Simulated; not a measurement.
# AgSbLi2, PBE: a self-consistent calculation at fixed positions

Program: an electronic-structure code (development build), plane waves with its own PAW datasets. The cell is strained, with displaced atoms. It was generated, and needn't be a real material.

## Input

Lengths are in Å, energies in eV and positions fractional. Keys for the starting density, mixing and convergence are left out.

```yaml
crystal:
  lattice:
    - [0.022914, 3.282564, 3.204672]
    - [3.256675, 0.04413, 3.183457]
    - [3.32741, 3.332084, -0.026605]
  atoms:
    - { symbol: Ag, position: [0.751057, 0.739775, 0.750748] }
    - { symbol: Sb, position: [0.005206, 0.99997, 0.989541] }
    - { symbol: Li, position: [0.237163, 0.280837, 0.246351] }
    - { symbol: Li, position: [0.484148, 0.497861, 0.519978] }
kpoints:
  mp_grid: { grid: [5, 5, 5], shift: [0.5, 0.5, 0.0] }
magnetization:
  spin_polarized: false
scf:
  occupations: { method: fermi_dirac }
  lower_state_search: "off"
hamiltonian:
  pseudopotentials: { kind: paw }
  xc: pbe
basis:
  ecutwfc: 420
```

## Result

- Free energy: -14486.1899 eV per cell, -3621.5475 eV per atom (its zero depends on the PAW datasets)
- Energy extrapolated to zero smearing: -14486.1887 eV per cell
- Valence electrons: 40
- k-points at the start of the run: 63
- Spin: not polarised

Electrons near each atom are the smooth valence density's integral over a sphere (radii in Å: Ag 1.40, Sb 1.40, Li 1.40). The spheres may overlap, only waves up to 11 Å⁻¹ are summed, and the values aren't ionic charges.

| Atom | Electrons |
|---|---|
| Ag 1 | 18.16 |
| Sb 2 | 13.24 |
| Li 3 | 2.76 |
| Li 4 | 2.65 |

Long-wave Fourier components of the smooth valence density, as the integral over the cell of the density times exp(-iG·r), in electrons:

| h k l | d, Å | Re | Im |
|---|---|---|---|
| 0 0 1 | 3.817 | 8.64 | 13.5 |
| 1 1 1 | 3.775 | 9.42 | -12.0 |
| 1 0 0 | 3.742 | 8.69 | 11.8 |
| 0 1 0 | 3.709 | 7.03 | 12.3 |
| 1 0 1 | 3.284 | -3.86 | 0.21 |
| 0 1 1 | 3.279 | -3.84 | -0.05 |
| 1 1 0 | 3.207 | -3.83 | -0.62 |
| 1 1 2 | 2.354 | 20.3 | 0.84 |
| 1 0 -1 | 2.310 | 19.9 | -0.23 |
| 0 1 -1 | 2.296 | 19.8 | 0.13 |
| 2 1 1 | 2.293 | 19.8 | 0.59 |
| 1 -1 0 | 2.288 | 19.7 | -0.35 |
| 1 2 1 | 2.276 | 19.5 | 0.93 |
| 0 1 2 | 1.998 | 4.98 | -5.70 |

This state isn't known to be the ground state.
